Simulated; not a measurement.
# Br4Si2H8C2, a composed functional: a self-consistent calculation at fixed positions

Program: an electronic-structure code (development build), plane waves with its own PAW datasets. The cell is a known structure type with other elements put in, at an estimated volume. It was generated, and needn't be a real material.

## Input

Lengths are in Å, energies in eV and positions fractional. Keys for the starting density, mixing and convergence are left out.

```yaml
crystal:
  lattice:
    - [6.107528, 0.0, 0.0]
    - [-2.94625, 5.88455, 0.0]
    - [-0.888232, -2.711983, 7.885616]
  atoms:
    - { symbol: Br, position: [0.96486, 0.8448, 0.16215] }
    - { symbol: Br, position: [0.03514, 0.1552, 0.83785] }
    - { symbol: Br, position: [0.46946, 0.67963, 0.34287] }
    - { symbol: Br, position: [0.53054, 0.32037, 0.65713] }
    - { symbol: Si, position: [0.78179, 0.62852, 0.30722] }
    - { symbol: Si, position: [0.21821, 0.37148, 0.69278] }
    - { symbol: H, position: [0.944, 0.72, 0.464] }
    - { symbol: H, position: [0.056, 0.28, 0.536] }
    - { symbol: C, position: [0.6746, 0.3026, 0.1909] }
    - { symbol: C, position: [0.3254, 0.6974, 0.8091] }
    - { symbol: H, position: [0.548686, 0.243253, 0.064647] }
    - { symbol: H, position: [0.451314, 0.756747, 0.935353] }
    - { symbol: H, position: [0.572351, 0.192537, 0.266917] }
    - { symbol: H, position: [0.427649, 0.807463, 0.733083] }
    - { symbol: H, position: [0.840411, 0.284307, 0.166392] }
    - { symbol: H, position: [0.159589, 0.715693, 0.833608] }
kpoints:
  mp_grid: { grid: [4, 3, 3], shift: [0.5, 0.0, 0.0] }
magnetization:
  spin_polarized: false
scf:
  occupations: { method: methfessel_paxton, width: 0.0395 }
  lower_state_search: "off"
hamiltonian:
  pseudopotentials: { kind: paw }
  xc:
    exchange: { pbe: { weight: 1.0, kappa: 0.494, mu: 0.2722 } }
    correlation: pbesol
basis:
  ecutwfc: 420
```

## Result

- Free energy: -13150.2459 eV per cell, -821.8904 eV per atom (its zero depends on the PAW datasets)
- Energy extrapolated to zero smearing: -13150.2459 eV per cell
- Valence electrons: 52
- k-points at the start of the run: 18
- Spin: not polarised

Electrons near each atom are the smooth valence density's integral over a sphere (radii in Å: Br 1.40, Si 1.40, H 0.66, C 1.06). The spheres may overlap, only waves up to 11 Å⁻¹ are summed, and the values aren't ionic charges.

| Atom | Electrons |
|---|---|
| Br 1 | 6.22 |
| Br 2 | 6.22 |
| Br 3 | 6.21 |
| Br 4 | 6.21 |
| Si 5 | 4.44 |
| Si 6 | 4.44 |
| H 7 | 0.80 |
| H 8 | 0.80 |
| C 9 | 4.45 |
| C 10 | 4.45 |
| H 11 | 0.84 |
| H 12 | 0.84 |
| H 13 | 0.84 |
| H 14 | 0.84 |
| H 15 | 0.84 |
| H 16 | 0.84 |

Long-wave Fourier components of the smooth valence density, as its integral over the cell times exp(-iG·r), in electrons:

| h k l | d, Å | Re | Im |
|---|---|---|---|
| 0 0 1 | 7.886 | 0.69 | 0.00 |
| 0 1 0 | 5.565 | -4.49 | 0.00 |
| 0 1 -1 | 5.459 | -3.50 | 0.00 |
| 1 -1 0 | 5.370 | 5.41 | 0.00 |
| 1 0 0 | 5.292 | -2.77 | 0.00 |
| 1 0 -1 | 5.003 | -5.77 | 0.00 |
| 1 -1 1 | 4.575 | -8.83 | 0.00 |
| 1 -1 -1 | 4.313 | 5.19 | 0.00 |
| 0 1 1 | 3.978 | 11.1 | 0.00 |
| 1 0 1 | 3.965 | 16.0 | 0.00 |
| 0 0 2 | 3.943 | -14.0 | 0.00 |
| 0 1 -2 | 3.864 | 10.8 | 0.00 |
| 1 0 -2 | 3.619 | -2.89 | 0.00 |
| 1 1 -1 | 3.320 | 1.80 | 0.00 |

This state isn't known to be the ground state.
